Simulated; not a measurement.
# SnNC2H9, PBE: a self-consistent calculation at fixed positions

Program: an electronic-structure code (development build), plane waves with its own PAW datasets. The system is an isolated atom, molecule or cluster in a periodic box.

## Input

Lengths are in Å, energies in eV and positions fractional. Keys for the starting density, mixing and convergence are left out.

```yaml
crystal:
  lattice:
    - [12.261159, 0.0, 0.0]
    - [0.0, 11.349876, 0.0]
    - [0.0, 0.0, 12.863725]
  atoms:
    - { symbol: Sn, position: [0.447890882, 0.482476873, 0.601511665] }
    - { symbol: "N", position: [0.54303214, 0.468582973, 0.467588314] }
    - { symbol: C, position: [0.470131229, 0.485805428, 0.379071741] }
    - { symbol: C, position: [0.623181055, 0.563434398, 0.467619436] }
    - { symbol: H, position: [0.435050629, 0.351009196, 0.657161826] }
    - { symbol: H, position: [0.513381506, 0.571883855, 0.690298824] }
    - { symbol: H, position: [0.324921219, 0.542779062, 0.574878286] }
    - { symbol: H, position: [0.516805614, 0.480334002, 0.309701176] }
    - { symbol: H, position: [0.40763598, 0.42545062, 0.375426798] }
    - { symbol: H, position: [0.43142344, 0.574908942, 0.38244817] }
    - { symbol: H, position: [0.675078781, 0.555220031, 0.531138716] }
    - { symbol: H, position: [0.584690116, 0.648990804, 0.470134175] }
    - { symbol: H, position: [0.670250373, 0.556219256, 0.396765136] }
kpoints:
  mp_grid: { grid: [1, 1, 1], shift: [0.0, 0.0, 0.0] }
magnetization:
  spin_polarized: true
scf:
  occupations: { method: fermi_dirac }
hamiltonian:
  pseudopotentials: { kind: paw }
  xc: pbe
total_charge: 1
basis:
  ecutwfc: 420
```

## Result

- Free energy: -7046.0254 eV per cell, -542.0020 eV per atom (its zero depends on the PAW datasets)
- Energy extrapolated to zero smearing: -7046.0241 eV per cell
- Valence electrons: 35
- k-points at the start of the run: 1
- Spin: collinear
- Total spin moment of the cell: about 1.0 μB

Electrons near each atom are the smooth valence density's integral over a sphere (radii in Å: Sn 1.40, N 1.02, C 1.06, H 0.66). The spheres may overlap, only waves up to 11 Å⁻¹ are summed, and the values aren't ionic charges. The spin moments are the program's own, from other spheres that don't overlap.

| Atom | Electrons | Spin moment, μB |
|---|---|---|
| Sn 1 | 12.62 | 0.01 |
| N 2 | 5.14 | 0.40 |
| C 3 | 4.79 | 0.00 |
| C 4 | 4.80 | 0.00 |
| H 5 | 0.67 | 0.00 |
| H 6 | 0.64 | 0.01 |
| H 7 | 0.65 | 0.02 |
| H 8 | 0.90 | 0.01 |
| H 9 | 0.95 | 0.00 |
| H 10 | 0.82 | 0.04 |
| H 11 | 0.94 | 0.00 |
| H 12 | 0.86 | 0.03 |
| H 13 | 0.87 | 0.01 |

Long-wave Fourier components of the smooth valence density, as its integral over the cell times exp(-iG·r), in electrons:

| h k l | d, Å | Re | Im |
|---|---|---|---|
| 0 0 1 | 12.864 | -27.8 | 3.00 |
| 1 0 0 | 12.261 | -30.0 | -0.84 |
| 0 1 0 | 11.350 | -32.1 | -0.12 |
| 1 0 1 | 8.875 | 26.8 | -3.12 |
| 1 0 -1 | 8.875 | 20.3 | 2.50 |
| 0 1 1 | 8.511 | 26.5 | -2.96 |
| 0 1 -1 | 8.511 | 24.5 | 2.36 |
| 1 1 0 | 8.329 | 25.3 | 1.85 |
| 1 -1 0 | 8.329 | 29.9 | 0.13 |
| 1 1 1 | 6.992 | -23.5 | 2.05 |
| 1 1 -1 | 6.992 | -16.0 | -2.83 |
| 1 -1 1 | 6.992 | -25.7 | 3.01 |
| 1 -1 -1 | 6.992 | -21.5 | -2.05 |
| 0 0 2 | 6.432 | 11.9 | -3.89 |

This state isn't known to be the ground state.
